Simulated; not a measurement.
# K2Al2Si2O8, PBE: a self-consistent calculation at fixed positions

Program: an electronic-structure code (development build), plane waves with its own PAW datasets. The cell is strained, with displaced atoms. It was generated, and needn't be a real material.

## Input

Lengths are in Å, energies in eV and positions fractional. Keys for the starting density, mixing and convergence are left out.

```yaml
crystal:
  lattice:
    - [5.349861, -0.019535, 0.00911]
    - [-2.691849, 4.467376, 0.060221]
    - [0.015362, 0.126132, 8.919653]
  atoms:
    - { symbol: K, position: [0.016397, 0.007042, 0.251883] }
    - { symbol: K, position: [0.964468, 0.016092, 0.756558] }
    - { symbol: Al, position: [0.353342, 0.65691, 0.06315] }
    - { symbol: Al, position: [0.658925, 0.306378, 0.566164] }
    - { symbol: Si, position: [0.343659, 0.696345, 0.448092] }
    - { symbol: Si, position: [0.682122, 0.35135, 0.933796] }
    - { symbol: O, position: [0.336033, 0.65013, 0.227125] }
    - { symbol: O, position: [0.68556, 0.347802, 0.7326] }
    - { symbol: O, position: [0.599825, 0.009051, 0.010941] }
    - { symbol: O, position: [0.577394, 0.57055, 0.508014] }
    - { symbol: O, position: [0.99608, 0.58829, 0.990184] }
    - { symbol: O, position: [0.397419, 0.983714, 0.495048] }
    - { symbol: O, position: [0.424842, 0.424332, 0.004695] }
    - { symbol: O, position: [0.01798, 0.408552, 0.50098] }
kpoints:
  mp_grid: { grid: [4, 4, 2], shift: [0.0, 0.0, 0.5] }
magnetization:
  spin_polarized: false
scf:
  occupations: { method: fermi_dirac }
  lower_state_search: "off"
hamiltonian:
  pseudopotentials: { kind: paw }
  xc: pbe
basis:
  ecutwfc: 420
```

## Result

- Free energy: -9974.2934 eV per cell, -712.4495 eV per atom (its zero depends on the PAW datasets)
- Energy extrapolated to zero smearing: -9974.2934 eV per cell
- Valence electrons: 80
- k-points at the start of the run: 16
- Spin: not polarised

Electrons near each atom are the smooth valence density's integral over a sphere (radii in Å: K 1.40, Al 1.40, Si 1.40, O 0.95). The spheres may overlap, only waves up to 11 Å⁻¹ are summed, and the values aren't ionic charges.

| Atom | Electrons |
|---|---|
| K 1 | 7.81 |
| K 2 | 7.82 |
| Al 3 | 6.73 |
| Al 4 | 5.87 |
| Si 5 | 6.59 |
| Si 6 | 6.11 |
| O 7 | 5.89 |
| O 8 | 5.94 |
| O 9 | 5.87 |
| O 10 | 5.82 |
| O 11 | 5.89 |
| O 12 | 6.08 |
| O 13 | 5.93 |
| O 14 | 5.86 |

Long-wave Fourier components of the smooth valence density, as the integral over the cell of the density times exp(-iG·r), in electrons:

| h k l | d, Å | Re | Im |
|---|---|---|---|
| 0 0 1 | 8.917 | 0.41 | 0.20 |
| 1 -1 0 | 4.602 | -2.52 | 2.59 |
| 1 0 0 | 4.572 | -2.79 | 0.86 |
| 0 0 2 | 4.458 | 13.3 | -1.99 |
| 0 1 0 | 4.456 | -4.32 | -0.82 |
| 1 -1 -1 | 4.109 | -8.74 | 0.79 |
| 1 0 1 | 4.098 | -13.2 | 3.44 |
| 1 -1 1 | 4.070 | 9.32 | -1.02 |
| 1 0 -1 | 4.039 | 13.3 | 0.89 |
| 0 1 1 | 4.033 | 9.96 | -0.88 |
| 0 1 -1 | 3.941 | -10.5 | 1.24 |
| 1 -1 -2 | 3.221 | -14.8 | -1.56 |
| 1 0 2 | 3.221 | -13.9 | 1.57 |
| 0 1 2 | 3.198 | -13.4 | 2.66 |

This state isn't known to be the ground state.
